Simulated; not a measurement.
# Rh8B4, PBE: a self-consistent calculation at fixed positions

Program: an electronic-structure code (development build), plane waves with its own PAW datasets. The cell matches entry 2310098 of the Crystallography Open Database, at 0.999 times its volume per atom.

## Input

Lengths are in Å, energies in eV and positions fractional. Keys for the starting density, mixing and convergence are left out.

```yaml
crystal:
  lattice:
    - [5.418834, 0.0, 0.0]
    - [0.0, 3.979144, 0.0]
    - [0.0, 0.0, 7.438399]
  atoms:
    - { symbol: Rh, position: [0.167, 0.25, 0.577] }
    - { symbol: Rh, position: [0.333, 0.75, 0.077] }
    - { symbol: Rh, position: [0.667, 0.25, 0.923] }
    - { symbol: Rh, position: [0.833, 0.75, 0.423] }
    - { symbol: Rh, position: [0.026, 0.25, 0.2] }
    - { symbol: Rh, position: [0.474, 0.75, 0.7] }
    - { symbol: Rh, position: [0.526, 0.25, 0.3] }
    - { symbol: Rh, position: [0.974, 0.75, 0.8] }
    - { symbol: B, position: [0.73, 0.25, 0.6] }
    - { symbol: B, position: [0.77, 0.75, 0.1] }
    - { symbol: B, position: [0.23, 0.25, 0.9] }
    - { symbol: B, position: [0.27, 0.75, 0.4] }
kpoints:
  mp_grid: { grid: [4, 5, 3], shift: [0.0, 0.5, 0.5] }
magnetization:
  spin_polarized: false
scf:
  occupations: { method: fermi_dirac }
  lower_state_search: "off"
hamiltonian:
  pseudopotentials: { kind: paw }
  xc: pbe
basis:
  ecutwfc: 420
```

## Result

- Free energy: -51845.3228 eV per cell, -4320.4436 eV per atom (its zero depends on the PAW datasets)
- Energy extrapolated to zero smearing: -51845.1488 eV per cell
- Valence electrons: 148
- k-points at the start of the run: 18
- Spin: not polarised

Electrons near each atom are the smooth valence density's integral over a sphere (radii in Å: Rh 1.40, B 1.15). The spheres may overlap, only waves up to 11 Å⁻¹ are summed, and the values aren't ionic charges.

| Atom | Electrons |
|---|---|
| Rh 1 | 16.20 |
| Rh 2 | 16.20 |
| Rh 3 | 16.20 |
| Rh 4 | 16.20 |
| Rh 5 | 16.12 |
| Rh 6 | 16.12 |
| Rh 7 | 16.12 |
| Rh 8 | 16.12 |
| B 9 | 2.42 |
| B 10 | 2.42 |
| B 11 | 2.42 |
| B 12 | 2.42 |

Long-wave Fourier components of the smooth valence density, as its integral over the cell times exp(-iG·r), in electrons:

| h k l | d, Å | Re | Im |
|---|---|---|---|
| 1 0 1 | 4.380 | -6.53 | 0.00 |
| 1 0 -1 | 4.380 | -6.53 | 0.00 |
| 0 0 2 | 3.719 | -9.84 | 0.00 |
| 0 1 1 | 3.509 | -19.5 | 0.00 |
| 0 1 -1 | 3.509 | 19.5 | 0.00 |
| 1 0 2 | 3.066 | -30.2 | 0.00 |
| 1 0 -2 | 3.066 | 30.2 | 0.00 |
| 1 1 1 | 2.945 | 26.1 | 0.00 |
| 1 1 -1 | 2.945 | 26.1 | 0.00 |
| 1 -1 1 | 2.945 | -26.1 | 0.00 |
| 1 -1 -1 | 2.945 | -26.1 | 0.00 |
| 2 0 0 | 2.709 | 13.3 | 0.00 |
| 2 0 1 | 2.546 | 4.05 | 0.00 |
| 2 0 -1 | 2.546 | -4.05 | 0.00 |

This state isn't known to be the ground state.
